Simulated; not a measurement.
# Cr2O4H2, r2SCAN: a self-consistent calculation at fixed positions

Program: an electronic-structure code (development build), plane waves with its own PAW datasets. The cell matches entry 1008756 of the Crystallography Open Database, at 0.977 times its volume per atom. It carries a charge of -1 e.

## Input

Lengths are in Å, energies in eV and positions fractional. Keys for the starting density, mixing and convergence are left out.

```yaml
crystal:
  lattice:
    - [4.821195, 0.0, 0.0]
    - [0.0, 4.259483, 0.0]
    - [0.0, 0.0, 2.932613]
  atoms:
    - { symbol: Cr, position: [0.0, 0.262, 0.0] }
    - { symbol: Cr, position: [0.5, 0.738, 0.5] }
    - { symbol: O, position: [0.345, 0.509, 0.0] }
    - { symbol: O, position: [0.845, 0.491, 0.5] }
    - { symbol: O, position: [0.636, 0.015, 0.0] }
    - { symbol: O, position: [0.136, 0.985, 0.5] }
    - { symbol: H, position: [0.473, 0.215, 0.0] }
    - { symbol: H, position: [0.973, 0.785, 0.5] }
kpoints:
  mp_grid: { grid: [4, 4, 6], shift: [0.0, 0.5, 0.5] }
magnetization:
  spin_polarized: false
scf:
  occupations: { method: fermi_dirac }
  lower_state_search: "off"
hamiltonian:
  pseudopotentials: { kind: paw }
  xc: r2scan
total_charge: -1
basis:
  ecutwfc: 500
```

## Result

- Free energy: -9059.4869 eV per cell, -1132.4359 eV per atom (its zero depends on the PAW datasets)
- Energy extrapolated to zero smearing: -9059.3573 eV per cell
- Valence electrons: 55
- k-points at the start of the run: 18
- Spin: not polarised

Electrons near each atom are the smooth valence density's integral over a sphere (radii in Å: Cr 1.40, O 0.95, H 0.66). The spheres may overlap, only waves up to 11 Å⁻¹ are summed, and the values aren't ionic charges.

| Atom | Electrons |
|---|---|
| Cr 1 | 14.55 |
| Cr 2 | 14.55 |
| O 3 | 5.89 |
| O 4 | 5.89 |
| O 5 | 5.91 |
| O 6 | 5.91 |
| H 7 | 0.79 |
| H 8 | 0.79 |

Long-wave Fourier components of the smooth valence density, as the integral over the cell of the density times exp(-iG·r), in electrons:

| h k l | d, Å | Re | Im |
|---|---|---|---|
| 0 1 0 | 4.260 | -1.45 | 0.00 |
| 1 1 0 | 3.192 | 0.94 | -18.1 |
| 1 -1 0 | 3.192 | -0.94 | 18.1 |
| 1 0 1 | 2.506 | 6.11 | -0.75 |
| 1 0 -1 | 2.506 | 6.11 | -0.75 |
| 0 1 1 | 2.416 | 0.00 | -17.1 |
| 0 1 -1 | 2.416 | 0.00 | -17.1 |
| 2 0 0 | 2.411 | 12.9 | -0.24 |
| 1 1 1 | 2.160 | -1.89 | 10.6 |
| 1 1 -1 | 2.160 | -1.89 | 10.6 |
| 1 -1 1 | 2.160 | -1.89 | 10.6 |
| 1 -1 -1 | 2.160 | -1.89 | 10.6 |
| 0 2 0 | 2.130 | -1.57 | 0.00 |
| 2 1 0 | 2.098 | 0.57 | -12.4 |

This state isn't known to be the ground state. Spin polarisation was switched off, and a magnetic state may lie much lower.
